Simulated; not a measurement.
# Ca2Cu2F8, a composed functional +U: a self-consistent calculation at fixed positions

Program: an electronic-structure code (development build), plane waves with its own PAW datasets. The cell is a slab in vacuum. It was generated, and needn't be a real material.

## Input

Lengths are in Å, energies in eV and positions fractional. Keys for the starting density, mixing and convergence are left out.

```yaml
crystal:
  lattice:
    - [6.593158, 0.0, 0.0]
    - [2.128566, 5.023526, 0.0]
    - [0.0, 0.0, 14.082119]
  atoms:
    - { symbol: Ca, position: [0.551906, 0.249868, 0.04377] }
    - { symbol: Ca, position: [0.804262, 0.640581, 0.213515] }
    - { symbol: Cu, position: [0.418617, 0.323795, 0.300218] }
    - { symbol: Cu, position: [0.186611, 0.909609, 0.127939] }
    - { symbol: F, position: [0.817446, 0.800606, 0.068759] }
    - { symbol: F, position: [0.922569, 0.23483, 0.11835] }
    - { symbol: F, position: [0.160256, 0.277939, 0.285764] }
    - { symbol: F, position: [0.075305, 0.820531, 0.242254] }
    - { symbol: F, position: [0.475605, 0.607554, 0.151017] }
    - { symbol: F, position: [0.52192, 0.083525, 0.188938] }
    - { symbol: F, position: [0.276808, 0.052876, 0.022308] }
    - { symbol: F, position: [0.683283, 0.349871, 0.319152] }
kpoints:
  mp_grid: { grid: [3, 4, 1], shift: [0.5, 0.5, 0.0] }
magnetization:
  spin_polarized: false
scf:
  occupations: { method: gaussian, width: 0.02 }
  lower_state_search: "off"
hamiltonian:
  pseudopotentials: { kind: paw }
  xc: { exchange: r2scan, correlation: pbesol }
  hubbard:
    projectors: atomic
    sites: [{ species: Cu, l: d, u: 5.11, j: 0.85 }]
basis:
  ecutwfc: 500
```

## Result

- Free energy: -23417.7839 eV per cell, -1951.4820 eV per atom (its zero depends on the PAW datasets)
- Energy extrapolated to zero smearing: -23417.7822 eV per cell
- Valence electrons: 114
- k-points at the start of the run: 6
- Spin: not polarised

Electrons near each atom are the smooth valence density's integral over a sphere (radii in Å: Ca 1.40, Cu 1.40, F 0.96). The spheres may overlap, only waves up to 11 Å⁻¹ are summed, and the values aren't ionic charges.

| Atom | Electrons |
|---|---|
| Ca 1 | 8.29 |
| Ca 2 | 8.34 |
| Cu 3 | 18.86 |
| Cu 4 | 18.77 |
| F 5 | 6.73 |
| F 6 | 6.71 |
| F 7 | 6.71 |
| F 8 | 6.70 |
| F 9 | 6.74 |
| F 10 | 6.74 |
| F 11 | 6.72 |
| F 12 | 6.73 |

Eigenvalues of the Hubbard occupation matrices (for one spin):

- Cu 3 3d: 0.77 0.99 1.00 1.00 1.00
- Cu 4 3d: 0.73 0.99 0.99 1.00 1.00

Long-wave Fourier components of the smooth valence density, as its integral over the cell times exp(-iG·r), in electrons:

| h k l | d, Å | Re | Im |
|---|---|---|---|
| 0 0 1 | 14.082 | 39.3 | -84.0 |
| 0 0 2 | 7.041 | -28.3 | -33.2 |
| 1 0 0 | 6.071 | -11.9 | -14.3 |
| 1 0 1 | 5.575 | -7.72 | 3.83 |
| 1 0 -1 | 5.575 | 13.5 | -13.0 |
| 0 1 0 | 5.024 | 9.31 | -15.1 |
| 1 1 0 | 4.928 | 9.87 | 5.70 |
| 0 1 1 | 4.731 | 9.39 | 9.19 |
| 0 1 -1 | 4.731 | 31.8 | 9.01 |
| 0 0 3 | 4.694 | 2.38 | -1.33 |
| 1 1 1 | 4.652 | 12.8 | -18.2 |
| 1 1 -1 | 4.652 | -1.69 | -2.43 |
| 1 0 2 | 4.598 | 1.19 | -5.54 |
| 1 0 -2 | 4.598 | 7.17 | 14.9 |

This state isn't known to be the ground state.
